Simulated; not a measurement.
# Fe2In4S7Se, PBE +U: a self-consistent calculation at fixed positions

Program: an electronic-structure code (development build), plane waves with its own PAW datasets. The cell is a crystal's, with a point defect. It was generated, and needn't be a real material.

## Input

Lengths are in Å, energies in eV and positions fractional. Keys for the starting density, mixing and convergence are left out.

```yaml
crystal:
  lattice:
    - [0.081145, 5.462296, 5.400833]
    - [5.468817, 0.064429, 5.417549]
    - [5.44918, 5.459376, 0.084065]
  atoms:
    - { symbol: Fe, position: [0.002511, 0.989189, 0.00069], spin: 3.59 }
    - { symbol: Fe, position: [0.24513, 0.248165, 0.255129], spin: 3.59 }
    - { symbol: In, position: [0.626124, 0.624865, 0.622202] }
    - { symbol: In, position: [0.117954, 0.619354, 0.634212] }
    - { symbol: In, position: [0.621241, 0.62414, 0.125025] }
    - { symbol: In, position: [0.619546, 0.124296, 0.629175] }
    - { symbol: S, position: [0.386988, 0.388946, 0.380289] }
    - { symbol: S, position: [0.405952, 0.870537, 0.862553] }
    - { symbol: S, position: [0.388816, 0.381431, 0.844929] }
    - { symbol: Se, position: [0.872267, 0.392242, 0.870845] }
    - { symbol: S, position: [0.852601, 0.375094, 0.385491] }
    - { symbol: S, position: [0.867411, 0.867072, 0.86367] }
    - { symbol: S, position: [0.378385, 0.853235, 0.386303] }
    - { symbol: S, position: [0.865736, 0.866018, 0.399288] }
kpoints:
  mp_grid: { grid: [3, 3, 3], shift: [0.5, 0.0, 0.5] }
magnetization:
  spin_polarized: true
scf:
  occupations: { method: fermi_dirac }
  lower_state_search: "off"
hamiltonian:
  pseudopotentials: { kind: paw }
  xc: pbe
  hubbard:
    projectors: all-electron-ortho-atomic
    sites: [{ species: Fe, l: d, u: 5.73, j: 0.45 }]
total_charge: 1
basis:
  ecutwfc: 420
```

## Result

- Free energy: -43145.7199 eV per cell, -3081.8371 eV per atom (its zero depends on the PAW datasets)
- Valence electrons: 141
- Spin: collinear
- Total spin moment of the cell: about 7.5 μB

Electrons near each atom are the smooth valence density's integral over a sphere (radii in Å: Fe 1.40, In 1.40, S 1.32, Se 1.40). The spheres may overlap, only waves up to 11 Å⁻¹ are summed, and the values aren't ionic charges. The spin moments are the program's own, from other spheres that don't overlap.

| Atom | Electrons | Spin moment, μB |
|---|---|---|
| Fe 1 | 14.93 | 3.58 |
| Fe 2 | 14.88 | 3.58 |
| In 3 | 11.41 | 0.01 |
| In 4 | 11.46 | 0.01 |
| In 5 | 11.44 | 0.01 |
| In 6 | 11.44 | 0.01 |
| S 7 | 5.32 | -0.02 |
| S 8 | 5.34 | -0.02 |
| S 9 | 5.32 | -0.03 |
| Se 10 | 15.13 | -0.03 |
| S 11 | 5.31 | -0.03 |
| S 12 | 5.32 | -0.02 |
| S 13 | 5.29 | -0.03 |
| S 14 | 5.31 | -0.03 |

Long-wave Fourier components of the smooth valence density, as its integral over the cell times exp(-iG·r), in electrons:

| h k l | d, Å | Re | Im |
|---|---|---|---|
| 1 1 1 | 6.329 | 2.57 | -10.7 |
| 0 1 0 | 6.230 | -10.6 | -2.20 |
| 1 0 0 | 6.204 | 3.50 | 10.1 |
| 0 0 1 | 6.199 | 2.88 | 10.9 |
| 1 0 1 | 5.428 | -0.29 | 9.02 |
| 0 1 1 | 5.418 | -0.67 | -8.12 |
| 1 1 0 | 5.366 | -1.51 | -9.16 |
| 1 1 2 | 3.856 | 34.4 | -1.55 |
| 1 2 1 | 3.848 | 16.7 | 4.22 |
| 2 1 1 | 3.840 | 34.4 | 1.09 |
| 1 -1 0 | 3.813 | 16.5 | -1.89 |
| 0 1 -1 | 3.793 | 16.5 | 2.59 |
| 1 0 -1 | 3.777 | 34.1 | 0.14 |
| 2 1 2 | 3.296 | 29.7 | -16.6 |

This state isn't known to be the ground state.
